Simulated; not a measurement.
# O4Na2Mn2, PBE +U: a self-consistent calculation at fixed positions

Program: an electronic-structure code (development build), plane waves with its own PAW datasets. The cell is strained, with displaced atoms. It was generated, and needn't be a real material.

## Input

Lengths are in Å, energies in eV and positions fractional. Keys for the starting density, mixing and convergence are left out.

```yaml
crystal:
  lattice:
    - [2.925525, -0.003993, -0.014061]
    - [-0.008851, 6.499054, -0.009006]
    - [-0.023534, -0.006799, 4.915196]
  atoms:
    - { symbol: O, position: [0.281839, 0.179931, 0.742318] }
    - { symbol: O, position: [0.748336, 0.840815, 0.259404] }
    - { symbol: Na, position: [0.253701, 0.129079, 0.255815] }
    - { symbol: Na, position: [0.740283, 0.871925, 0.771441] }
    - { symbol: O, position: [0.265596, 0.601347, 0.733284] }
    - { symbol: O, position: [0.776119, 0.436046, 0.251028] }
    - { symbol: Mn, position: [0.258528, 0.623294, 0.270955] }
    - { symbol: Mn, position: [0.746733, 0.387112, 0.726438] }
kpoints:
  mp_grid: { grid: [6, 3, 4], shift: [0.0, 0.0, 0.5] }
magnetization:
  spin_polarized: true
scf:
  occupations: { method: methfessel_paxton, width: 0.0178 }
hamiltonian:
  pseudopotentials: { kind: paw }
  xc: pbe
  hubbard:
    projectors: all-electron-ortho-atomic
    sites: [{ species: Mn, l: d, u_eff: 5.96 }]
basis:
  ecutwfc: 420
```

## Result

- Free energy: -13038.8669 eV per cell, -1629.8584 eV per atom (its zero depends on the PAW datasets)
- Energy extrapolated to zero smearing: -13038.8669 eV per cell
- Valence electrons: 72
- k-points at the start of the run: 36
- Spin: collinear
- Total spin moment of the cell: about 0.0 μB

Electrons near each atom are the smooth valence density's integral over a sphere (radii in Å: O 0.95, Na 1.40, Mn 1.40). The spheres may overlap, only waves up to 11 Å⁻¹ are summed, and the values aren't ionic charges. The spin moments are the program's own, from other spheres that don't overlap.

| Atom | Electrons | Spin moment, μB |
|---|---|---|
| O 1 | 5.66 | -0.13 |
| O 2 | 5.65 | 0.12 |
| Na 3 | 8.42 | 0.00 |
| Na 4 | 8.47 | 0.00 |
| O 5 | 5.68 | -0.17 |
| O 6 | 5.74 | 0.12 |
| Mn 7 | 14.80 | -3.40 |
| Mn 8 | 14.58 | 3.51 |

Long-wave Fourier components of the smooth valence density, as the integral over the cell of the density times exp(-iG·r), in electrons:

| h k l | d, Å | Re | Im |
|---|---|---|---|
| 0 1 0 | 6.499 | -12.8 | 1.45 |
| 0 0 1 | 4.915 | -3.96 | -0.13 |
| 0 1 -1 | 3.925 | -5.91 | 1.09 |
| 0 1 1 | 3.915 | 12.0 | 0.13 |
| 0 2 0 | 3.249 | 0.88 | -0.56 |
| 1 0 0 | 2.925 | -1.96 | 0.07 |
| 0 2 -1 | 2.714 | 17.2 | 2.61 |
| 0 2 1 | 2.707 | -17.6 | -0.04 |
| 1 -1 0 | 2.670 | -1.03 | -0.15 |
| 1 1 0 | 2.665 | -0.06 | -0.55 |
| 1 0 -1 | 2.525 | 14.8 | 2.98 |
| 1 0 1 | 2.503 | -14.5 | -0.47 |
| 0 0 2 | 2.458 | -44.3 | 1.10 |
| 1 -1 -1 | 2.354 | -0.65 | 0.56 |

This state isn't known to be the ground state.
